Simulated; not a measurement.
# Ga3LaPd2, PBE with spin-orbit coupling: a self-consistent calculation at fixed positions

Program: an electronic-structure code (development build), plane waves with its own PAW datasets. The cell matches entry 1527127 of the Crystallography Open Database, at 0.994 times its volume per atom.

## Input

Lengths are in Å, energies in eV and positions fractional. Keys for the starting density, mixing and convergence are left out.

```yaml
crystal:
  lattice:
    - [5.432661, 0.0, 0.0]
    - [-2.71633, 4.704823, 0.0]
    - [0.0, 0.0, 4.267015]
  atoms:
    - { symbol: Ga, position: [0.5, 0.0, 0.5] }
    - { symbol: Ga, position: [0.5, 0.5, 0.5] }
    - { symbol: Ga, position: [0.0, 0.5, 0.5] }
    - { symbol: La, position: [0.0, 0.0, 0.0] }
    - { symbol: Pd, position: [0.3333, 0.6667, 0.0], spin: 1, spin_axis: [0.0, 0.0, 1.0] }
    - { symbol: Pd, position: [0.6666, 0.3333, 0.0], spin: 1, spin_axis: [0.0, 0.0, 1.0] }
kpoints:
  mp_grid: { grid: [4, 4, 4], shift: [0.0, 0.0, 0.0] }
magnetization:
  noncollinear: true
  spin_orbit: true
scf:
  occupations: { method: fermi_dirac }
hamiltonian:
  pseudopotentials: { kind: paw_fr }
  xc: pbe
basis:
  ecutwfc: 420
```

## Result

- Free energy: -31558.8923 eV per cell, -5259.8154 eV per atom (its zero depends on the PAW datasets)
- Energy extrapolated to zero smearing: -31558.8121 eV per cell
- Valence electrons: 86
- k-points at the start of the run: 30
- Spin: spinor wavefunctions, with every site's spin moment under 0.01 μB

Electrons near each atom are the smooth valence density's integral over a sphere (radii in Å: Ga 1.40, La 1.40, Pd 1.40). The spheres may overlap, only waves up to 11 Å⁻¹ are summed, and the values aren't ionic charges.

| Atom | Electrons |
|---|---|
| Ga 1 | 12.19 |
| Ga 2 | 12.19 |
| Ga 3 | 12.19 |
| La 4 | 8.16 |
| Pd 5 | 17.47 |
| Pd 6 | 17.47 |

Long-wave Fourier components of the smooth valence density, as its integral over the cell times exp(-iG·r), in electrons:

| h k l | d, Å | Re | Im |
|---|---|---|---|
| 0 1 0 | 4.705 | -18.9 | 0.00 |
| 1 -1 0 | 4.705 | -18.9 | 0.00 |
| 1 0 0 | 4.705 | -18.9 | 0.00 |
| 0 0 1 | 4.267 | 3.31 | 0.00 |
| 0 1 1 | 3.161 | 1.54 | 0.00 |
| 0 1 -1 | 3.161 | 1.54 | 0.00 |
| 1 0 1 | 3.161 | 1.54 | 0.00 |
| 1 0 -1 | 3.161 | 1.54 | 0.00 |
| 1 -1 1 | 3.161 | 1.54 | 0.00 |
| 1 -1 -1 | 3.161 | 1.54 | 0.00 |
| 1 -2 0 | 2.716 | 16.0 | 0.01 |
| 1 1 0 | 2.716 | 16.0 | 0.01 |
| 2 -1 0 | 2.716 | 16.0 | 0.01 |
| 0 2 0 | 2.352 | 16.6 | 0.00 |

This state isn't known to be the ground state.
